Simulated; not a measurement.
# VNi2Sn, HSE06: a self-consistent calculation at fixed positions

Program: an electronic-structure code (development build), plane waves with its own PAW datasets. The cell is a known structure type with other elements put in, then strained and with its atoms displaced. It was generated, and needn't be a real material.

## Input

Lengths are in Å, energies in eV and positions fractional. Keys for the starting density, mixing and convergence are left out.

```yaml
crystal:
  lattice:
    - [0.001699, 3.008771, 3.00297]
    - [3.0135, -0.005329, 3.009998]
    - [3.009651, 3.01195, -0.00148]
  atoms:
    - { symbol: V, position: [0.508512, 0.512833, 0.503909] }
    - { symbol: Ni, position: [0.226951, 0.235083, 0.246524] }
    - { symbol: Ni, position: [0.772521, 0.73959, 0.752249] }
    - { symbol: Sn, position: [0.000684, 0.965715, 0.034487] }
kpoints:
  mp_grid: { grid: [3, 3, 3], shift: [0, 0, 0] }
magnetization:
  spin_polarized: false
scf:
  occupations: { method: fermi_dirac }
hamiltonian:
  pseudopotentials: { kind: paw }
  xc: hse06
basis:
  ecutwfc: 420
```

## Result

The hybrid ran on the mesh above. Its free energy and density were then corrected to a 5×5×5 mesh, by adding the change that a PBE run showed between the two meshes.

- Free energy: -20615.1125 eV per cell, -5153.7781 eV per atom (its zero depends on the PAW datasets)
- Valence electrons: 63
- k-points at the start of the run: 14
- Spin: not polarised

Electrons near each atom are the smooth valence density's integral over a sphere (radii in Å: V 1.40, Ni 1.38, Sn 1.40). The spheres may overlap, only waves up to 11 Å⁻¹ are summed, and the values aren't ionic charges.

| Atom | Electrons |
|---|---|
| V 1 | 12.18 |
| Ni 2 | 18.02 |
| Ni 3 | 18.00 |
| Sn 4 | 12.64 |

Long-wave Fourier components of the smooth valence density, as the integral over the cell of the density times exp(-iG·r), in electrons:

| h k l | d, Å | Re | Im |
|---|---|---|---|
| 0 1 0 | 3.482 | 0.27 | 2.76 |
| 0 0 1 | 3.476 | 0.35 | -1.75 |
| 1 1 1 | 3.474 | -4.93 | 0.97 |
| 1 0 0 | 3.471 | 4.23 | 0.46 |
| 1 0 1 | 3.013 | -10.9 | -2.62 |
| 0 1 1 | 3.011 | -10.9 | -3.21 |
| 1 1 0 | 3.007 | -10.8 | -1.62 |
| 0 1 -1 | 2.131 | 33.2 | 3.70 |
| 1 -1 0 | 2.131 | 33.5 | -2.77 |
| 1 2 1 | 2.130 | 32.8 | 3.31 |
| 1 1 2 | 2.129 | 33.0 | -0.40 |
| 1 0 -1 | 2.126 | 33.5 | 0.96 |
| 2 1 1 | 2.126 | 32.4 | 0.50 |
| 1 -1 1 | 1.819 | 2.00 | -2.16 |

This state isn't known to be the ground state. Spin polarisation was switched off, and a magnetic state may lie much lower.
